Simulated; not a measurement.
# LaSi3Ir, a composed functional: a self-consistent calculation at fixed positions

Program: an electronic-structure code (development build), plane waves with its own PAW datasets. The cell is a crystal's, with a point defect. It was generated, and needn't be a real material.

## Input

Lengths are in Å, energies in eV and positions fractional. Keys for the starting density, mixing and convergence are left out.

```yaml
crystal:
  lattice:
    - [0.163029, 4.389992, 0.130704]
    - [4.120747, 0.163029, -0.022998]
    - [2.168311, 2.126344, -4.965988]
  atoms:
    - { symbol: La, position: [0.064546, 0.987881, 0.000646] }
    - { symbol: Si, position: [0.747089, 0.275176, 0.495348] }
    - { symbol: Si, position: [0.311463, 0.736527, 0.478094] }
    - { symbol: Si, position: [0.614202, 0.649927, 0.683147] }
    - { symbol: Ir, position: [0.399584, 0.419323, 0.194976], spin: 1.0 }
kpoints:
  mp_grid: { grid: [3, 3, 2], shift: [0, 0, 0] }
magnetization:
  spin_polarized: true
scf:
  occupations: { method: cold, width: 0.0254 }
hamiltonian:
  pseudopotentials: { kind: paw }
  xc: { exchange: pbesol, correlation: pbesol, exx: { coeff: 0.255 } }
basis:
  ecutwfc: 420
```

## Result

The hybrid ran on the mesh above. Its free energy and density were then corrected to a 5×5×4 mesh, by adding the change that a PBEsol run showed between the two meshes.

- Free energy: -19907.4038 eV per cell, -3981.4808 eV per atom (its zero depends on the PAW datasets)
- Valence electrons: 40
- k-points at the start of the run: 10
- Spin: collinear
- Total spin moment of the cell: about 0.0 μB

Electrons near each atom are the smooth valence density's integral over a sphere (radii in Å: La 1.40, Si 1.40, Ir 1.40). The spheres may overlap, only waves up to 11 Å⁻¹ are summed, and the values aren't ionic charges. The spin moments are the program's own, from other spheres that don't overlap.

| Atom | Electrons | Spin moment, μB |
|---|---|---|
| La 1 | 8.26 | 0.01 |
| Si 2 | 3.65 | 0.00 |
| Si 3 | 3.85 | 0.01 |
| Si 4 | 4.06 | 0.00 |
| Ir 5 | 16.21 | 0.01 |

Long-wave Fourier components of the smooth valence density, as its integral over the cell times exp(-iG·r), in electrons:

| h k l | d, Å | Re | Im |
|---|---|---|---|
| 0 0 1 | 5.013 | 6.01 | -11.3 |
| 1 0 0 | 4.101 | -7.10 | -8.44 |
| 1 0 1 | 3.923 | -4.91 | 2.65 |
| 0 1 1 | 3.823 | -3.81 | 6.84 |
| 0 1 0 | 3.785 | -6.61 | -3.92 |
| 1 1 1 | 3.118 | 13.1 | -1.47 |
| 1 -1 0 | 2.887 | 11.9 | 0.06 |
| 1 0 -1 | 2.736 | 6.87 | -9.69 |
| 1 1 0 | 2.687 | 8.13 | 5.86 |
| 0 1 2 | 2.612 | 6.53 | 8.11 |
| 1 1 2 | 2.610 | 5.72 | -8.96 |
| 1 0 2 | 2.582 | 5.23 | 7.15 |
| 0 1 -1 | 2.575 | 4.98 | -7.95 |
| 1 -1 -1 | 2.557 | 5.25 | 5.93 |

This state isn't known to be the ground state.
